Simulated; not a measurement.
# Si6S6Zr6, PBE: a self-consistent calculation at fixed positions

Program: an electronic-structure code (development build), plane waves with its own PAW datasets. The cell is a slab in vacuum. It was generated, and needn't be a real material.

## Input

Lengths are in Å, energies in eV and positions fractional. Keys for the starting density, mixing and convergence are left out.

```yaml
crystal:
  lattice:
    - [3.609864, 0.0, 0.0]
    - [0.220782, -7.889719, 0.0]
    - [0.0, 0.0, 23.105857]
  atoms:
    - { symbol: Si, position: [0.000518, 0.018671, 0.042579] }
    - { symbol: Si, position: [0.904088, 0.003416, 0.197455] }
    - { symbol: Si, position: [0.097733, 0.032339, 0.33017] }
    - { symbol: Si, position: [0.539696, 0.979738, 0.117914] }
    - { symbol: Si, position: [0.4532, 0.004889, 0.275405] }
    - { symbol: Si, position: [0.534865, 0.013086, 0.403897] }
    - { symbol: S, position: [0.010467, 0.586366, 0.115484] }
    - { symbol: S, position: [0.07154, 0.60221, 0.26491] }
    - { symbol: S, position: [0.05842, 0.62563, 0.402198] }
    - { symbol: S, position: [0.408201, 0.333264, 0.032937] }
    - { symbol: S, position: [0.494391, 0.363435, 0.179112] }
    - { symbol: S, position: [0.501754, 0.362552, 0.344677] }
    - { symbol: Zr, position: [0.996331, 0.290558, 0.12072] }
    - { symbol: Zr, position: [0.009972, 0.28809, 0.286601] }
    - { symbol: Zr, position: [0.075903, 0.241396, 0.423057] }
    - { symbol: Zr, position: [0.507929, 0.710287, 0.047427] }
    - { symbol: Zr, position: [0.596162, 0.712912, 0.180818] }
    - { symbol: Zr, position: [0.601747, 0.720428, 0.336045] }
kpoints:
  mp_grid: { grid: [5, 3, 1], shift: [0.5, 0.5, 0.0] }
magnetization:
  spin_polarized: false
scf:
  occupations: { method: fermi_dirac }
  lower_state_search: "off"
hamiltonian:
  pseudopotentials: { kind: paw }
  xc: pbe
basis:
  ecutwfc: 420
```

## Result

- Free energy: -34335.0676 eV per cell, -1907.5038 eV per atom (its zero depends on the PAW datasets)
- Energy extrapolated to zero smearing: -34334.9234 eV per cell
- Valence electrons: 132
- k-points at the start of the run: 8
- Spin: not polarised

Electrons near each atom are the smooth valence density's integral over a sphere (radii in Å: Si 1.40, S 1.32, Zr 1.40). The spheres may overlap, only waves up to 11 Å⁻¹ are summed, and the values aren't ionic charges.

| Atom | Electrons |
|---|---|
| Si 1 | 3.13 |
| Si 2 | 3.55 |
| Si 3 | 4.47 |
| Si 4 | 3.69 |
| Si 5 | 4.12 |
| Si 6 | 3.53 |
| S 7 | 5.79 |
| S 8 | 5.54 |
| S 9 | 5.41 |
| S 10 | 5.23 |
| S 11 | 5.67 |
| S 12 | 5.74 |
| Zr 13 | 10.49 |
| Zr 14 | 10.60 |
| Zr 15 | 10.14 |
| Zr 16 | 9.99 |
| Zr 17 | 10.26 |
| Zr 18 | 10.23 |

Long-wave Fourier components of the smooth valence density, as its integral over the cell times exp(-iG·r), in electrons:

| h k l | d, Å | Re | Im |
|---|---|---|---|
| 0 0 1 | 23.106 | 11.9 | -91.1 |
| 0 0 2 | 11.553 | -13.4 | -2.66 |
| 0 1 0 | 7.890 | -13.7 | -4.22 |
| 0 0 3 | 7.702 | 13.0 | -27.1 |
| 0 1 1 | 7.466 | -6.74 | 18.0 |
| 0 1 -1 | 7.466 | -2.51 | -2.52 |
| 0 1 2 | 6.515 | 8.57 | 2.23 |
| 0 1 -2 | 6.515 | -2.68 | -5.97 |
| 0 0 4 | 5.777 | -17.9 | -11.8 |
| 0 1 3 | 5.511 | -3.76 | 5.18 |
| 0 1 -3 | 5.511 | 3.68 | 0.34 |
| 0 1 4 | 4.661 | 7.87 | 4.01 |
| 0 1 -4 | 4.661 | -0.62 | -0.96 |
| 0 0 5 | 4.621 | -0.62 | 0.34 |

This state isn't known to be the ground state.
